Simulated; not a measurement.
# MoKRb2F6, r2SCAN: a self-consistent calculation at fixed positions

Program: an electronic-structure code (development build), plane waves with its own PAW datasets. The cell is a slab in vacuum. It was generated, and needn't be a real material.

## Input

Lengths are in Å, energies in eV and positions fractional. Keys for the starting density, mixing and convergence are left out.

```yaml
crystal:
  lattice:
    - [10.923126, 0.0, 0.0]
    - [1.997595, -6.177749, 0.0]
    - [0.0, 0.0, 9.750203]
  atoms:
    - { symbol: Mo, position: [0.389557, 0.244706, 0.258609] }
    - { symbol: K, position: [0.676914, 0.592027, 0.105958] }
    - { symbol: Rb, position: [0.03704, 0.398524, 0.169891] }
    - { symbol: Rb, position: [0.329767, 0.798559, 0.036707] }
    - { symbol: F, position: [0.031698, 0.919558, 0.15474] }
    - { symbol: F, position: [0.838429, 0.248793, 0.018447] }
    - { symbol: F, position: [0.33043, 0.286731, 0.055105] }
    - { symbol: F, position: [0.530434, 0.948908, 0.178322] }
    - { symbol: F, position: [0.517817, 0.431429, 0.199882] }
    - { symbol: F, position: [0.833883, 0.777979, 0.03386] }
kpoints:
  mp_grid: { grid: [2, 3, 1], shift: [0.0, 0.5, 0.0] }
magnetization:
  spin_polarized: false
scf:
  occupations: { method: fermi_dirac, width: 0.0109 }
  lower_state_search: "off"
hamiltonian:
  pseudopotentials: { kind: paw }
  xc: r2scan
basis:
  ecutwfc: 500
```

## Result

- Free energy: -17920.5874 eV per cell, -1792.0587 eV per atom (its zero depends on the PAW datasets)
- Energy extrapolated to zero smearing: -17920.5774 eV per cell
- Valence electrons: 83
- k-points at the start of the run: 4
- Spin: not polarised

Electrons near each atom are the smooth valence density's integral over a sphere (radii in Å: Mo 1.40, K 1.40, Rb 1.40, F 0.96). The spheres may overlap, only waves up to 11 Å⁻¹ are summed, and the values aren't ionic charges.

| Atom | Electrons |
|---|---|
| Mo 1 | 12.18 |
| K 2 | 7.88 |
| Rb 3 | 7.43 |
| Rb 4 | 7.43 |
| F 5 | 6.57 |
| F 6 | 6.56 |
| F 7 | 6.67 |
| F 8 | 6.66 |
| F 9 | 6.66 |
| F 10 | 6.56 |

Long-wave Fourier components of the smooth valence density, as its integral over the cell times exp(-iG·r), in electrons:

| h k l | d, Å | Re | Im |
|---|---|---|---|
| 1 0 0 | 10.393 | -12.3 | -2.70 |
| 0 0 1 | 9.750 | 47.4 | -50.2 |
| 1 0 1 | 7.111 | -5.24 | 17.7 |
| 1 0 -1 | 7.111 | 6.38 | -7.88 |
| 1 1 0 | 6.217 | -8.21 | 2.27 |
| 0 1 0 | 6.178 | -3.23 | -9.03 |
| 1 1 1 | 5.242 | 5.29 | 3.38 |
| 1 1 -1 | 5.242 | -5.40 | -14.0 |
| 0 1 1 | 5.218 | -11.3 | 6.17 |
| 0 1 -1 | 5.218 | 8.78 | 0.44 |
| 2 0 0 | 5.197 | 9.12 | 18.5 |
| 0 0 2 | 4.875 | -1.10 | -37.5 |
| 2 1 0 | 4.764 | 17.1 | 0.02 |
| 1 -1 0 | 4.712 | 14.0 | -10.5 |

This state isn't known to be the ground state.
